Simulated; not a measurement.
# O4S2Y4, revPBE0: a self-consistent calculation at fixed positions

Program: an electronic-structure code (development build), plane waves with its own PAW datasets. The cell is a known structure type with other elements put in, at an estimated volume. It was generated, and needn't be a real material.

## Input

Lengths are in Å, energies in eV and positions fractional. Keys for the starting density, mixing and convergence are left out.

```yaml
crystal:
  lattice:
    - [1.889881, 3.273367, 0.0]
    - [-1.889881, 3.273367, 0.0]
    - [0.0, 0.0, 13.444382]
  atoms:
    - { symbol: O, position: [0.3333, 0.3334, 0.0661] }
    - { symbol: O, position: [0.6666, 0.6667, 0.5661] }
    - { symbol: O, position: [0.3333, 0.3334, 0.4339] }
    - { symbol: O, position: [0.6667, 0.6667, 0.9339] }
    - { symbol: S, position: [0.0, 0.0, 0.25] }
    - { symbol: S, position: [0.0, 0.0, 0.75] }
    - { symbol: "Y", position: [0.3333, 0.3334, 0.89298] }
    - { symbol: "Y", position: [0.6666, 0.6667, 0.39298] }
    - { symbol: "Y", position: [0.3333, 0.3334, 0.60702] }
    - { symbol: "Y", position: [0.6667, 0.6667, 0.10702] }
kpoints:
  mp_grid: { grid: [3, 3, 1], shift: [0, 0, 0] }
magnetization:
  spin_polarized: false
scf:
  occupations: { method: fermi_dirac, width: 0.051 }
hamiltonian:
  pseudopotentials: { kind: paw }
  xc: revpbe0
basis:
  ecutwfc: 420
```

## Result

The hybrid ran on the mesh above. Its free energy and density were then corrected to a 6×6×2 mesh, by adding the change that a revPBE run showed between the two meshes.

- Free energy: -19523.4663 eV per cell, -1952.3466 eV per atom (its zero depends on the PAW datasets)
- Valence electrons: 80
- k-points at the start of the run: 4
- Spin: not polarised

Electrons near each atom are the smooth valence density's integral over a sphere (radii in Å: O 0.95, S 1.32, Y 1.40). The spheres may overlap, only waves up to 11 Å⁻¹ are summed, and the values aren't ionic charges.

| Atom | Electrons |
|---|---|
| O 1 | 5.78 |
| O 2 | 5.78 |
| O 3 | 5.78 |
| O 4 | 5.78 |
| S 5 | 5.46 |
| S 6 | 5.46 |
| Y 7 | 8.92 |
| Y 8 | 8.92 |
| Y 9 | 8.92 |
| Y 10 | 8.92 |

Long-wave Fourier components of the smooth valence density, as the integral over the cell of the density times exp(-iG·r), in electrons:

| h k l | d, Å | Re | Im |
|---|---|---|---|
| 0 0 2 | 6.722 | 13.1 | 0.00 |
| 0 0 4 | 3.361 | -16.5 | 0.00 |
| 0 1 0 | 3.273 | -15.2 | 0.01 |
| 1 1 0 | 3.273 | -15.2 | 0.00 |
| 1 0 0 | 3.273 | -15.2 | 0.00 |
| 0 1 1 | 3.180 | 5.33 | 0.00 |
| 0 1 -1 | 3.180 | -5.33 | 0.00 |
| 1 1 1 | 3.180 | -5.34 | 0.00 |
| 1 1 -1 | 3.180 | 5.33 | 0.00 |
| 1 0 1 | 3.180 | 5.34 | 0.00 |
| 1 0 -1 | 3.180 | -5.33 | 0.00 |
| 0 1 2 | 2.943 | -13.8 | 0.00 |
| 0 1 -2 | 2.943 | -13.8 | 0.00 |
| 1 0 2 | 2.943 | -13.8 | 0.00 |

This state isn't known to be the ground state.
